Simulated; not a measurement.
# As4N8, r2SCAN: a self-consistent calculation at fixed positions

Program: an electronic-structure code (development build), plane waves with its own PAW datasets. The cell is a known structure type with other elements put in, then strained and with its atoms displaced. It was generated, and needn't be a real material.

## Input

Lengths are in Å, energies in eV and positions fractional. Keys for the starting density, mixing and convergence are left out.

```yaml
crystal:
  lattice:
    - [3.831351, 0.003172, 0.005737]
    - [0.005606, 6.777543, -0.004894]
    - [-1.90748, -0.005102, 4.875191]
  atoms:
    - { symbol: As, position: [0.365181, 0.337968, 0.186327] }
    - { symbol: As, position: [0.686077, 0.833526, 0.308127] }
    - { symbol: As, position: [0.618784, 0.645295, 0.80479] }
    - { symbol: As, position: [0.327808, 0.145132, 0.663039] }
    - { symbol: "N", position: [0.209457, 0.0543, 0.026961] }
    - { symbol: "N", position: [0.776383, 0.550183, 0.403188] }
    - { symbol: "N", position: [0.85737, 0.958717, 0.970585] }
    - { symbol: "N", position: [0.176339, 0.483712, 0.559833] }
    - { symbol: "N", position: [0.223037, 0.622646, 0.02049] }
    - { symbol: "N", position: [0.671295, 0.131945, 0.468435] }
    - { symbol: "N", position: [0.739893, 0.38295, 0.968296] }
    - { symbol: "N", position: [0.182423, 0.86035, 0.542818] }
kpoints:
  mp_grid: { grid: [5, 3, 4], shift: [0.0, 0.0, 0.0] }
magnetization:
  spin_polarized: false
scf:
  occupations: { method: tetrahedron }
  lower_state_search: "off"
hamiltonian:
  pseudopotentials: { kind: paw }
  xc: r2scan
basis:
  ecutwfc: 500
```

## Result

- Free energy: -22518.2626 eV per cell, -1876.5219 eV per atom (its zero depends on the PAW datasets)
- Valence electrons: 100
- k-points at the start of the run: 31
- Spin: not polarised

Electrons near each atom are the smooth valence density's integral over a sphere (radii in Å: As 1.40, N 1.02). The spheres may overlap, only waves up to 11 Å⁻¹ are summed, and the values aren't ionic charges.

| Atom | Electrons |
|---|---|
| As 1 | 14.29 |
| As 2 | 14.41 |
| As 3 | 14.31 |
| As 4 | 14.21 |
| N 5 | 4.95 |
| N 6 | 4.90 |
| N 7 | 4.88 |
| N 8 | 4.80 |
| N 9 | 4.65 |
| N 10 | 4.79 |
| N 11 | 4.72 |
| N 12 | 4.84 |

Long-wave Fourier components of the smooth valence density, as its integral over the cell times exp(-iG·r), in electrons:

| h k l | d, Å | Re | Im |
|---|---|---|---|
| 0 1 0 | 6.777 | -1.16 | 1.10 |
| 0 0 1 | 4.878 | -0.83 | -0.90 |
| 0 1 -1 | 3.962 | -6.68 | -0.75 |
| 0 1 1 | 3.957 | -7.80 | -0.18 |
| 1 0 0 | 3.570 | -19.1 | -0.81 |
| 1 0 -1 | 3.562 | -5.16 | 0.31 |
| 0 2 0 | 3.389 | -3.69 | -3.65 |
| 1 1 0 | 3.160 | -17.3 | 1.52 |
| 1 -1 0 | 3.157 | 24.4 | -5.09 |
| 1 1 -1 | 3.156 | -7.64 | -5.69 |
| 1 -1 -1 | 3.151 | -2.24 | 4.63 |
| 0 2 -1 | 2.785 | -25.6 | -1.15 |
| 0 2 1 | 2.781 | 29.2 | 6.16 |
| 1 0 1 | 2.483 | 4.58 | 0.21 |

This state isn't known to be the ground state.
